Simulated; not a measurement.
# Lu2Rh4, r2SCANh: a self-consistent calculation at fixed positions

Program: an electronic-structure code (development build), plane waves with its own PAW datasets. The cell is a known structure type with other elements put in, at an estimated volume. It was generated, and needn't be a real material.

## Input

Lengths are in Å, energies in eV and positions fractional. Keys for the starting density, mixing and convergence are left out.

```yaml
crystal:
  lattice:
    - [0.0, 3.699323, 3.699323]
    - [3.699323, 0.0, 3.699323]
    - [3.699323, 3.699323, 0.0]
  atoms:
    - { symbol: Lu, position: [0.0, 0.0, 0.0] }
    - { symbol: Lu, position: [0.25, 0.25, 0.25] }
    - { symbol: Rh, position: [0.625, 0.625, 0.625] }
    - { symbol: Rh, position: [0.125, 0.625, 0.625] }
    - { symbol: Rh, position: [0.625, 0.625, 0.125] }
    - { symbol: Rh, position: [0.625, 0.125, 0.625] }
kpoints:
  mp_grid: { grid: [3, 3, 3], shift: [0, 0, 0] }
magnetization:
  spin_polarized: false
scf:
  occupations: { method: fermi_dirac }
hamiltonian:
  pseudopotentials: { kind: paw }
  xc: r2scanh
basis:
  ecutwfc: 500
```

## Result

The hybrid ran on the mesh above. Its free energy and density were then corrected to a 4×4×4 mesh, by adding the change that an r2SCAN run showed between the two meshes.

- Free energy: -55146.7998 eV per cell, -9191.1333 eV per atom (its zero depends on the PAW datasets)
- Valence electrons: 118
- k-points at the start of the run: 4
- Spin: not polarised

Electrons near each atom are the smooth valence density's integral over a sphere (radii in Å: Lu 1.40, Rh 1.40). The spheres may overlap, only waves up to 11 Å⁻¹ are summed, and the values aren't ionic charges.

| Atom | Electrons |
|---|---|
| Lu 1 | 22.90 |
| Lu 2 | 22.90 |
| Rh 3 | 16.53 |
| Rh 4 | 16.53 |
| Rh 5 | 16.53 |
| Rh 6 | 16.53 |

Long-wave Fourier components of the smooth valence density, as the integral over the cell of the density times exp(-iG·r), in electrons:

| h k l | d, Å | Re | Im |
|---|---|---|---|
| 0 0 1 | 4.272 | 1.25 | -1.25 |
| 0 1 0 | 4.272 | 1.25 | -1.25 |
| 1 0 0 | 4.272 | 1.25 | -1.25 |
| 1 1 1 | 4.272 | 1.25 | 1.25 |
| 1 -1 0 | 2.616 | 31.3 | 0.00 |
| 0 1 -1 | 2.616 | 31.3 | 0.00 |
| 1 0 -1 | 2.616 | 31.3 | 0.00 |
| 1 1 2 | 2.616 | 31.3 | 0.00 |
| 1 2 1 | 2.616 | 31.3 | 0.00 |
| 2 1 1 | 2.616 | 31.3 | 0.00 |
| 0 2 1 | 2.231 | 25.0 | 25.0 |
| 1 1 -1 | 2.231 | 25.0 | -25.0 |
| 1 2 0 | 2.231 | 25.0 | 25.0 |
| 1 -1 1 | 2.231 | 25.0 | -25.0 |

This state isn't known to be the ground state.
